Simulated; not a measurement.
# Pd2Si2H, r2SCAN: a self-consistent calculation at fixed positions

Program: an electronic-structure code (development build), plane waves with its own PAW datasets. The cell is a known structure type with other elements put in, at an estimated volume. It was generated, and needn't be a real material.

## Input

Lengths are in Å, energies in eV and positions fractional. Keys for the starting density, mixing and convergence are left out.

```yaml
crystal:
  lattice:
    - [0.0, 3.733635, 0.0]
    - [3.733635, 0.0, 0.0]
    - [1.866818, 1.866818, -4.496981]
  atoms:
    - { symbol: Pd, position: [0.75, 0.25, 0.5] }
    - { symbol: Pd, position: [0.25, 0.75, 0.5] }
    - { symbol: Si, position: [0.375, 0.375, 0.25] }
    - { symbol: Si, position: [0.625, 0.625, 0.75] }
    - { symbol: H, position: [0.0, 0.0, 0.0] }
kpoints:
  mp_grid: { grid: [5, 5, 4], shift: [0.0, 0.0, 0.5] }
magnetization:
  spin_polarized: false
scf:
  occupations: { method: fermi_dirac }
  lower_state_search: "off"
hamiltonian:
  pseudopotentials: { kind: paw }
  xc: r2scan
basis:
  ecutwfc: 500
```

## Result

- Free energy: -15261.7902 eV per cell, -3052.3580 eV per atom (its zero depends on the PAW datasets)
- Energy extrapolated to zero smearing: -15261.7568 eV per cell
- Valence electrons: 45
- k-points at the start of the run: 30
- Spin: not polarised

Electrons near each atom are the smooth valence density's integral over a sphere (radii in Å: Pd 1.40, Si 1.40, H 0.66). The spheres may overlap, only waves up to 11 Å⁻¹ are summed, and the values aren't ionic charges.

| Atom | Electrons |
|---|---|
| Pd 1 | 18.28 |
| Pd 2 | 18.28 |
| Si 3 | 4.70 |
| Si 4 | 4.70 |
| H 5 | 0.51 |

Long-wave Fourier components of the smooth valence density, as its integral over the cell times exp(-iG·r), in electrons:

| h k l | d, Å | Re | Im |
|---|---|---|---|
| 0 0 1 | 4.497 | -28.3 | 0.00 |
| 0 1 0 | 3.448 | -1.37 | 0.00 |
| 0 1 1 | 3.448 | -1.37 | 0.00 |
| 1 0 0 | 3.448 | -1.37 | 0.00 |
| 1 0 1 | 3.448 | -1.37 | 0.00 |
| 1 1 1 | 2.640 | -18.7 | 0.00 |
| 1 -1 0 | 2.640 | -18.7 | 0.00 |
| 0 1 2 | 2.338 | 1.08 | 0.00 |
| 0 1 -1 | 2.338 | 1.08 | 0.00 |
| 1 0 2 | 2.338 | 1.08 | 0.00 |
| 1 0 -1 | 2.338 | 1.08 | 0.00 |
| 1 1 0 | 2.277 | 18.2 | 0.00 |
| 1 1 2 | 2.277 | 18.2 | 0.00 |
| 1 -1 1 | 2.277 | 18.2 | 0.00 |

This state isn't known to be the ground state.
